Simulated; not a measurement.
# ZnCl2, a composed functional: a self-consistent calculation at fixed positions

Program: an electronic-structure code (development build), plane waves with its own PAW datasets. The cell is a known structure type with other elements put in, then strained and with its atoms displaced. It was generated, and needn't be a real material.

## Input

Lengths are in Å, energies in eV and positions fractional. Keys for the starting density, mixing and convergence are left out.

```yaml
crystal:
  lattice:
    - [3.739959, 0.059269, 0.026068]
    - [-1.818652, 3.31138, -0.049752]
    - [-1.813464, 1.019944, 5.459168]
  atoms:
    - { symbol: Zn, position: [0.99492, 0.001684, 0.989033] }
    - { symbol: Cl, position: [0.257912, 0.747367, 0.738369] }
    - { symbol: Cl, position: [0.756957, 0.261568, 0.249606] }
kpoints:
  mp_grid: { grid: [4, 4, 2], shift: [0, 0, 0] }
magnetization:
  spin_polarized: false
scf:
  occupations: { method: fermi_dirac }
hamiltonian:
  pseudopotentials: { kind: paw }
  xc: { preset: r2scan0, exx: 0.11 }
basis:
  ecutwfc: 500
```

## Result

The hybrid ran on the mesh above. Its free energy and density were then corrected to a 6×6×4 mesh, by adding the change that an r2SCAN run showed between the two meshes.

- Free energy: -5495.6386 eV per cell, -1831.8795 eV per atom (its zero depends on the PAW datasets)
- Valence electrons: 26
- k-points at the start of the run: 20
- Spin: not polarised

Electrons near each atom are the smooth valence density's integral over a sphere (radii in Å: Zn 1.40, Cl 1.28). The spheres may overlap, only waves up to 11 Å⁻¹ are summed, and the values aren't ionic charges.

| Atom | Electrons |
|---|---|
| Zn 1 | 10.81 |
| Cl 2 | 6.20 |
| Cl 3 | 6.19 |

Long-wave Fourier components of the smooth valence density, as the integral over the cell of the density times exp(-iG·r), in electrons:

| h k l | d, Å | Re | Im |
|---|---|---|---|
| 0 0 1 | 5.483 | 9.95 | 0.69 |
| 0 1 0 | 3.287 | 8.35 | -0.08 |
| 1 0 0 | 3.243 | 8.61 | 0.28 |
| 1 -1 -1 | 3.145 | 9.11 | -0.26 |
| 0 1 1 | 3.069 | 1.20 | 0.43 |
| 1 0 -1 | 3.066 | 1.23 | 0.31 |
| 1 -1 0 | 3.022 | 1.31 | 0.49 |
| 0 0 2 | 2.741 | 1.91 | 0.65 |
| 0 1 -1 | 2.622 | 13.3 | -0.99 |
| 1 0 1 | 2.579 | 13.1 | 0.73 |
| 1 -1 -2 | 2.506 | 12.6 | -1.20 |
| 1 0 -2 | 2.330 | 7.41 | -0.79 |
| 1 -1 1 | 2.329 | 7.05 | 0.81 |
| 0 1 2 | 2.317 | 7.53 | 0.94 |

This state isn't known to be the ground state.
